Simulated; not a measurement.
# Zr2Al4C5, a composed functional: a self-consistent calculation at fixed positions

Program: an electronic-structure code (development build), plane waves with its own PAW datasets. The cell is a known structure type with other elements put in, at an estimated volume, with no exact symmetry. It was generated, and needn't be a real material.

## Input

Lengths are in Å, energies in eV and positions fractional. Keys for the starting density, mixing and convergence are left out.

```yaml
crystal:
  lattice:
    - [3.15830078, 0.06228068, 0.00495209]
    - [-1.52521384, 2.80890732, -0.03927324]
    - [-1.54082424, 0.74094534, 13.82114957]
  atoms:
    - { symbol: Zr, position: [0.62724, 0.355041, 0.891831] }
    - { symbol: Al, position: [0.192579, 0.837068, 0.527911] }
    - { symbol: Al, position: [0.366439, 0.609915, 0.055815] }
    - { symbol: C, position: [0.995681, 0.983748, 0.995332] }
    - { symbol: C, position: [0.271783, 0.725265, 0.797296] }
    - { symbol: Al, position: [0.055267, 0.940769, 0.210056] }
    - { symbol: Zr, position: [0.904465, 0.088849, 0.693152] }
    - { symbol: C, position: [0.524975, 0.452496, 0.596084] }
    - { symbol: C, position: [0.40417, 0.618429, 0.195818] }
    - { symbol: Al, position: [0.408163, 0.511689, 0.349177] }
    - { symbol: C, position: [0.105337, 0.852329, 0.385932] }
kpoints:
  mp_grid: { grid: [6, 6, 2], shift: [0.5, 0.5, 0.0] }
magnetization:
  spin_polarized: false
scf:
  occupations: { method: gaussian, width: 0.2256 }
  lower_state_search: "off"
hamiltonian:
  pseudopotentials: { kind: paw }
  xc: { exchange: r2scan, correlation: pbe }
basis:
  ecutwfc: 500
```

## Result

- Free energy: -11814.9273 eV per cell, -1074.0843 eV per atom (its zero depends on the PAW datasets)
- Energy extrapolated to zero smearing: -11814.9077 eV per cell
- Valence electrons: 56
- k-points at the start of the run: 36
- Spin: not polarised

Electrons near each atom are the smooth valence density's integral over a sphere (radii in Å: Zr 1.40, Al 1.40, C 1.06). The spheres may overlap, only waves up to 11 Å⁻¹ are summed, and the values aren't ionic charges.

| Atom | Electrons |
|---|---|
| Zr 1 | 10.39 |
| Al 2 | 2.81 |
| Al 3 | 3.05 |
| C 4 | 4.07 |
| C 5 | 3.98 |
| Al 6 | 3.40 |
| Zr 7 | 10.35 |
| C 8 | 4.05 |
| C 9 | 4.34 |
| Al 10 | 3.23 |
| C 11 | 4.14 |

Long-wave Fourier components of the smooth valence density, as its integral over the cell times exp(-iG·r), in electrons:

| h k l | d, Å | Re | Im |
|---|---|---|---|
| 0 0 1 | 13.832 | 4.06 | 12.4 |
| 0 0 2 | 6.916 | -4.96 | 2.39 |
| 0 0 3 | 4.611 | 4.02 | 3.99 |
| 0 0 4 | 3.458 | -5.30 | 8.11 |
| 0 1 0 | 2.836 | 0.53 | -1.04 |
| 0 1 1 | 2.802 | 4.67 | -0.26 |
| 1 0 0 | 2.797 | 0.19 | 1.29 |
| 1 0 -1 | 2.783 | 3.39 | 0.91 |
| 0 0 5 | 2.767 | 1.22 | -0.17 |
| 0 1 -1 | 2.755 | -8.36 | -3.24 |
| 1 -1 -1 | 2.706 | -0.48 | -1.78 |
| 1 0 1 | 2.702 | -8.05 | 2.68 |
| 1 -1 0 | 2.697 | 4.24 | -0.86 |
| 1 0 -2 | 2.665 | -0.98 | 2.65 |

This state isn't known to be the ground state.
